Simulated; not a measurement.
# ThTi2O6, r2SCAN: a self-consistent calculation at fixed positions

Program: an electronic-structure code (development build), plane waves with its own PAW datasets. The cell is a known structure type with other elements put in, at an estimated volume. It was generated, and needn't be a real material.

## Input

Lengths are in Å, energies in eV and positions fractional. Keys for the starting density, mixing and convergence are left out.

```yaml
crystal:
  lattice:
    - [0.0, 3.891722, 0.0]
    - [5.064958, -1.945861, 0.0]
    - [-1.603517, 1.945861, -6.255662]
  atoms:
    - { symbol: Th, position: [0.0, 0.0, 0.0] }
    - { symbol: Ti, position: [0.82356, 0.25605, 0.60893] }
    - { symbol: Ti, position: [0.17644, 0.74395, 0.39107] }
    - { symbol: O, position: [0.97718, 0.64608, 0.69172] }
    - { symbol: O, position: [0.02282, 0.35392, 0.30828] }
    - { symbol: O, position: [0.65272, 0.20014, 0.8947] }
    - { symbol: O, position: [0.34728, 0.79986, 0.1053] }
    - { symbol: O, position: [0.28053, 0.15575, 0.59469] }
    - { symbol: O, position: [0.71947, 0.84425, 0.40531] }
kpoints:
  mp_grid: { grid: [5, 4, 3], shift: [0.5, 0.5, 0.5] }
magnetization:
  spin_polarized: false
scf:
  occupations: { method: fermi_dirac }
  lower_state_search: "off"
hamiltonian:
  pseudopotentials: { kind: paw }
  xc: r2scan
basis:
  ecutwfc: 500
```

## Result

- Free energy: -21681.4105 eV per cell, -2409.0456 eV per atom (its zero depends on the PAW datasets)
- Energy extrapolated to zero smearing: -21681.4105 eV per cell
- Valence electrons: 72
- k-points at the start of the run: 30
- Spin: not polarised

Electrons near each atom are the smooth valence density's integral over a sphere (radii in Å: Th 1.40, Ti 1.40, O 0.95). The spheres may overlap, only waves up to 11 Å⁻¹ are summed, and the values aren't ionic charges.

| Atom | Electrons |
|---|---|
| Th 1 | 8.54 |
| Ti 2 | 11.49 |
| Ti 3 | 11.49 |
| O 4 | 5.75 |
| O 5 | 5.75 |
| O 6 | 5.75 |
| O 7 | 5.75 |
| O 8 | 5.73 |
| O 9 | 5.73 |

Long-wave Fourier components of the smooth valence density, as its integral over the cell times exp(-iG·r), in electrons:

| h k l | d, Å | Re | Im |
|---|---|---|---|
| 0 0 1 | 6.256 | -11.6 | 0.00 |
| 0 1 0 | 4.906 | 9.47 | 0.00 |
| 0 1 -1 | 4.432 | -7.38 | 0.00 |
| 1 0 0 | 3.563 | 14.4 | 0.00 |
| 1 -1 1 | 3.563 | 14.4 | 0.00 |
| 0 1 1 | 3.465 | 18.3 | 0.00 |
| 1 0 1 | 3.393 | -16.5 | 0.00 |
| 1 -1 0 | 3.393 | -16.5 | 0.00 |
| 0 0 2 | 3.128 | 5.87 | 0.00 |
| 0 1 -2 | 2.996 | 18.0 | 0.00 |
| 1 0 -1 | 2.866 | 1.61 | 0.00 |
| 1 -1 2 | 2.866 | 1.61 | 0.00 |
| 1 0 2 | 2.617 | -5.91 | 0.00 |
| 1 -1 -1 | 2.617 | -5.91 | 0.00 |

This state isn't known to be the ground state.
